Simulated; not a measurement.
# SnS2, a composed functional: a self-consistent calculation at fixed positions

Program: an electronic-structure code (development build), plane waves with its own PAW datasets. The system is an isolated atom, molecule or cluster in a periodic box.

## Input

Lengths are in Å, energies in eV and positions fractional. Keys for the starting density, mixing and convergence are left out.

```yaml
crystal:
  lattice:
    - [13.826205, 0.0, 0.0]
    - [0.0, 12.473446, 0.0]
    - [0.0, 0.0, 14.106842]
  atoms:
    - { symbol: Sn, position: [0.542318908, 0.442823278, 0.551120769] }
    - { symbol: S, position: [0.399497354, 0.557176722, 0.608450139] }
    - { symbol: S, position: [0.600502646, 0.500130493, 0.391549861] }
kpoints:
  mp_grid: { grid: [1, 1, 1], shift: [0.0, 0.0, 0.0] }
magnetization:
  spin_polarized: false
scf:
  occupations: { method: fermi_dirac, width: 0.0193 }
  lower_state_search: "off"
hamiltonian:
  pseudopotentials: { kind: paw }
  xc: { exchange: { b88: 0.28, slater: 0.72 }, correlation: pbesol }
basis:
  ecutwfc: 420
```

## Result

- Free energy: -7629.6712 eV per cell, -2543.2237 eV per atom (its zero depends on the PAW datasets)
- Energy extrapolated to zero smearing: -7629.6475 eV per cell
- Valence electrons: 26
- k-points at the start of the run: 1
- Spin: not polarised

Electrons near each atom are the smooth valence density's integral over a sphere (radii in Å: Sn 1.40, S 1.32). The spheres may overlap, only waves up to 11 Å⁻¹ are summed, and the values aren't ionic charges.

| Atom | Electrons |
|---|---|
| Sn 1 | 12.05 |
| S 2 | 4.91 |
| S 3 | 4.95 |

Long-wave Fourier components of the smooth valence density, as its integral over the cell times exp(-iG·r), in electrons:

| h k l | d, Å | Re | Im |
|---|---|---|---|
| 0 0 1 | 14.107 | -21.8 | 4.16 |
| 1 0 0 | 13.826 | -22.3 | 3.46 |
| 0 1 0 | 12.473 | -23.7 | -2.55 |
| 1 0 1 | 9.874 | 22.1 | -7.14 |
| 1 0 -1 | 9.874 | 15.7 | 0.70 |
| 0 1 1 | 9.344 | 20.0 | -0.84 |
| 0 1 -1 | 9.344 | 19.7 | 6.24 |
| 1 1 0 | 9.261 | 22.6 | -0.61 |
| 1 -1 0 | 9.261 | 18.0 | -6.01 |
| 1 1 1 | 7.742 | -22.4 | 4.67 |
| 1 1 -1 | 7.742 | -15.9 | -4.10 |
| 1 -1 1 | 7.742 | -17.9 | 8.17 |
| 1 -1 -1 | 7.742 | -12.7 | 3.46 |
| 0 0 2 | 7.053 | 12.0 | -7.19 |

This state isn't known to be the ground state.
